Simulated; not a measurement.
# Hg2F2, r2SCAN: a self-consistent calculation at fixed positions

Program: an electronic-structure code (development build), plane waves with its own PAW datasets. The cell is strained, with displaced atoms. It was generated, and needn't be a real material.

## Input

Lengths are in Å, energies in eV and positions fractional. Keys for the starting density, mixing and convergence are left out.

```yaml
crystal:
  lattice:
    - [-0.00199, 3.639429, 0.00643]
    - [3.660517, -0.00199, -0.001219]
    - [1.831079, 1.809145, -5.462929]
  atoms:
    - { symbol: Hg, position: [0.067272, 0.0926, 0.783843] }
    - { symbol: Hg, position: [0.978004, 0.848748, 0.217022] }
    - { symbol: F, position: [0.330104, 0.361727, 0.367696] }
    - { symbol: F, position: [0.665659, 0.716118, 0.646104] }
kpoints:
  mp_grid: { grid: [5, 5, 4], shift: [0.0, 0.0, 0.0] }
magnetization:
  spin_polarized: false
scf:
  occupations: { method: tetrahedron }
  lower_state_search: "off"
hamiltonian:
  pseudopotentials: { kind: paw }
  xc: r2scan
basis:
  ecutwfc: 500
```

## Result

- Free energy: -29274.3909 eV per cell, -7318.5977 eV per atom (its zero depends on the PAW datasets)
- Valence electrons: 54
- k-points at the start of the run: 51
- Spin: not polarised

Electrons near each atom are the smooth valence density's integral over a sphere (radii in Å: Hg 1.40, F 0.96). The spheres may overlap, only waves up to 11 Å⁻¹ are summed, and the values aren't ionic charges.

| Atom | Electrons |
|---|---|
| Hg 1 | 18.54 |
| Hg 2 | 18.55 |
| F 3 | 6.67 |
| F 4 | 6.66 |

Long-wave Fourier components of the smooth valence density, as its integral over the cell times exp(-iG·r), in electrons:

| h k l | d, Å | Re | Im |
|---|---|---|---|
| 0 0 1 | 5.465 | -1.15 | 0.36 |
| 0 1 1 | 3.472 | 18.1 | 5.46 |
| 0 1 0 | 3.470 | 14.7 | 4.91 |
| 1 0 0 | 3.457 | 20.5 | -3.82 |
| 1 0 1 | 3.449 | 8.94 | -1.79 |
| 0 0 2 | 2.733 | -22.7 | 0.27 |
| 0 1 2 | 2.583 | 1.27 | -4.55 |
| 1 -1 0 | 2.582 | 28.0 | -3.62 |
| 0 1 -1 | 2.582 | -1.55 | -4.04 |
| 1 0 -1 | 2.579 | 8.53 | 0.75 |
| 1 1 1 | 2.579 | 30.3 | -1.90 |
| 1 0 2 | 2.570 | -6.83 | 1.72 |
| 1 -1 -1 | 2.337 | 6.64 | -5.64 |
| 1 1 0 | 2.335 | 4.76 | 1.61 |

This state isn't known to be the ground state.
